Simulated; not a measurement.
# CoV, PBE: a self-consistent calculation at fixed positions

Program: an electronic-structure code (development build), plane waves with its own PAW datasets. The cell is a known structure type with other elements put in, at an estimated volume. It was generated, and needn't be a real material.

## Input

Lengths are in Å, energies in eV and positions fractional. Keys for the starting density, mixing and convergence are left out.

```yaml
crystal:
  lattice:
    - [0.0, 2.251077, 2.251077]
    - [2.251077, 0.0, 2.251077]
    - [2.251077, 2.251077, 0.0]
  atoms:
    - { symbol: Co, position: [0.5, 0.5, 0.5] }
    - { symbol: V, position: [0.0, 0.0, 0.0] }
kpoints:
  mp_grid: { grid: [7, 7, 7], shift: [0.0, 0.0, 0.0] }
magnetization:
  spin_polarized: false
scf:
  occupations: { method: gaussian, width: 0.1102 }
  lower_state_search: "off"
hamiltonian:
  pseudopotentials: { kind: paw }
  xc: pbe
basis:
  ecutwfc: 420
```

## Result

- Free energy: -8037.4332 eV per cell, -4018.7166 eV per atom (its zero depends on the PAW datasets)
- Energy extrapolated to zero smearing: -8037.4246 eV per cell
- Valence electrons: 30
- k-points at the start of the run: 20
- Spin: not polarised

Electrons near each atom are the smooth valence density's integral over a sphere (radii in Å: Co 1.39, V 1.40). The spheres may overlap, only waves up to 11 Å⁻¹ are summed, and the values aren't ionic charges.

| Atom | Electrons |
|---|---|
| Co 1 | 17.63 |
| V 2 | 12.87 |

Long-wave Fourier components of the smooth valence density, as its integral over the cell times exp(-iG·r), in electrons:

| h k l | d, Å | Re | Im |
|---|---|---|---|
| 0 0 1 | 2.599 | -4.21 | 0.00 |
| 0 1 0 | 2.599 | -4.21 | 0.00 |
| 1 0 0 | 2.599 | -4.21 | 0.00 |
| 1 1 1 | 2.599 | -4.21 | 0.00 |
| 0 1 1 | 2.251 | 17.0 | 0.00 |
| 1 0 1 | 2.251 | 17.0 | 0.00 |
| 1 1 0 | 2.251 | 17.0 | 0.00 |
| 0 1 -1 | 1.592 | 11.7 | 0.00 |
| 1 0 -1 | 1.592 | 11.7 | 0.00 |
| 1 1 2 | 1.592 | 11.7 | 0.00 |
| 1 -1 0 | 1.592 | 11.7 | 0.00 |
| 1 2 1 | 1.592 | 11.7 | 0.00 |
| 2 1 1 | 1.592 | 11.7 | 0.00 |
| 0 1 2 | 1.357 | -3.09 | 0.00 |

This state isn't known to be the ground state.
